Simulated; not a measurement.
# V2Cu2Li2O8, r2SCAN: a self-consistent calculation at fixed positions

Program: an electronic-structure code (development build), plane waves with its own PAW datasets. The cell matches entry 1007065 of the Crystallography Open Database, at 1.048 times its volume per atom.

## Input

Lengths are in Å, energies in eV and positions fractional. Keys for the starting density, mixing and convergence are left out.

```yaml
crystal:
  lattice:
    - [0.0, 5.900754, 0.0]
    - [5.740286, 0.0, 0.0]
    - [2.870143, 2.950377, -4.443339]
  atoms:
    - { symbol: V, position: [0.625, 0.375, 0.25] }
    - { symbol: V, position: [0.375, 0.625, 0.75] }
    - { symbol: Cu, position: [0.0, 0.0, 0.0] }
    - { symbol: Cu, position: [0.5, 0.0, 0.0] }
    - { symbol: Li, position: [0.0, 0.0, 0.5] }
    - { symbol: Li, position: [0.0, 0.5, 0.5] }
    - { symbol: O, position: [0.25, 0.25, 0.5] }
    - { symbol: O, position: [0.75, 0.25, 0.5] }
    - { symbol: O, position: [0.75, 0.75, 0.5] }
    - { symbol: O, position: [0.25, 0.75, 0.5] }
    - { symbol: O, position: [0.25, 0.25, 0.0] }
    - { symbol: O, position: [0.25, 0.75, 0.0] }
    - { symbol: O, position: [0.75, 0.25, 0.0] }
    - { symbol: O, position: [0.75, 0.75, 0.0] }
kpoints:
  mp_grid: { grid: [4, 4, 4], shift: [0.0, 0.0, 0.5] }
magnetization:
  spin_polarized: false
scf:
  occupations: { method: cold, width: 0.1535 }
  lower_state_search: "off"
hamiltonian:
  pseudopotentials: { kind: paw }
  xc: r2scan
basis:
  ecutwfc: 500
```

## Result

- Free energy: -24060.5239 eV per cell, -1718.6088 eV per atom (its zero depends on the PAW datasets)
- Energy extrapolated to zero smearing: -24060.5137 eV per cell
- Valence electrons: 118
- k-points at the start of the run: 17
- Spin: not polarised

Electrons near each atom are the smooth valence density's integral over a sphere (radii in Å: V 1.40, Cu 1.40, Li 1.40, O 0.95). The spheres may overlap, only waves up to 11 Å⁻¹ are summed, and the values aren't ionic charges.

| Atom | Electrons |
|---|---|
| V 1 | 13.35 |
| V 2 | 13.35 |
| Cu 3 | 18.59 |
| Cu 4 | 18.59 |
| Li 5 | 3.31 |
| Li 6 | 3.31 |
| O 7 | 5.63 |
| O 8 | 5.63 |
| O 9 | 5.63 |
| O 10 | 5.63 |
| O 11 | 5.69 |
| O 12 | 5.69 |
| O 13 | 5.69 |
| O 14 | 5.69 |

Long-wave Fourier components of the smooth valence density, as its integral over the cell times exp(-iG·r), in electrons:

| h k l | d, Å | Re | Im |
|---|---|---|---|
| 1 0 0 | 4.916 | -10.1 | 0.00 |
| 1 0 1 | 4.916 | 10.1 | 0.00 |
| 0 1 0 | 4.822 | 18.8 | 0.00 |
| 0 1 1 | 4.822 | 18.8 | 0.00 |
| 0 0 1 | 4.443 | 28.1 | 0.00 |
| 1 1 0 | 3.019 | 16.2 | 0.00 |
| 1 1 2 | 3.019 | -16.2 | 0.00 |
| 1 -1 1 | 3.019 | -16.2 | 0.00 |
| 1 -1 -1 | 3.019 | 16.2 | 0.00 |
| 2 0 1 | 2.950 | 9.02 | 0.00 |
| 0 2 1 | 2.870 | 40.4 | 0.00 |
| 1 0 2 | 2.647 | 14.0 | 0.00 |
| 1 0 -1 | 2.647 | -14.0 | 0.00 |
| 0 1 2 | 2.632 | 37.7 | 0.00 |

This state isn't known to be the ground state.
